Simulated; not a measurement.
# LaAs, a composed functional: a self-consistent calculation at fixed positions

Program: an electronic-structure code (development build), plane waves with its own PAW datasets. The cell is a known structure type with other elements put in, at an estimated volume. It was generated, and needn't be a real material.

## Input

Lengths are in Å, energies in eV and positions fractional. Keys for the starting density, mixing and convergence are left out.

```yaml
crystal:
  lattice:
    - [0.0, 3.015745, 3.015745]
    - [3.015745, 0.0, 3.015745]
    - [3.015745, 3.015745, 0.0]
  atoms:
    - { symbol: La, position: [0.0, 0.0, 0.0] }
    - { symbol: As, position: [0.5, 0.5, 0.5] }
kpoints:
  mp_grid: { grid: [5, 5, 5], shift: [0.0, 0.0, 0.0] }
magnetization:
  spin_polarized: false
scf:
  occupations: { method: fermi_dirac, width: 0.0237 }
  lower_state_search: "off"
hamiltonian:
  pseudopotentials: { kind: paw }
  xc: { exchange: r2scan, correlation: pbe }
basis:
  ecutwfc: 500
```

## Result

- Free energy: -11131.7829 eV per cell, -5565.8915 eV per atom (its zero depends on the PAW datasets)
- Energy extrapolated to zero smearing: -11131.7826 eV per cell
- Valence electrons: 26
- k-points at the start of the run: 10
- Spin: not polarised

Electrons near each atom are the smooth valence density's integral over a sphere (radii in Å: La 1.40, As 1.40). The spheres may overlap, only waves up to 11 Å⁻¹ are summed, and the values aren't ionic charges.

| Atom | Electrons |
|---|---|
| La 1 | 8.19 |
| As 2 | 14.34 |

Long-wave Fourier components of the smooth valence density, as its integral over the cell times exp(-iG·r), in electrons:

| h k l | d, Å | Re | Im |
|---|---|---|---|
| 0 0 1 | 3.482 | -6.17 | 0.00 |
| 0 1 0 | 3.482 | -6.17 | 0.00 |
| 1 0 0 | 3.482 | -6.17 | 0.00 |
| 1 1 1 | 3.482 | -6.17 | 0.00 |
| 0 1 1 | 3.016 | 14.2 | 0.00 |
| 1 0 1 | 3.016 | 14.2 | 0.00 |
| 1 1 0 | 3.016 | 14.2 | 0.00 |
| 0 1 -1 | 2.132 | 9.33 | 0.00 |
| 1 0 -1 | 2.132 | 9.33 | 0.00 |
| 1 1 2 | 2.132 | 9.33 | 0.00 |
| 1 2 1 | 2.132 | 9.33 | 0.00 |
| 1 -1 0 | 2.132 | 9.33 | 0.00 |
| 2 1 1 | 2.132 | 9.33 | 0.00 |
| 0 1 2 | 1.819 | -5.42 | 0.00 |

This state isn't known to be the ground state.
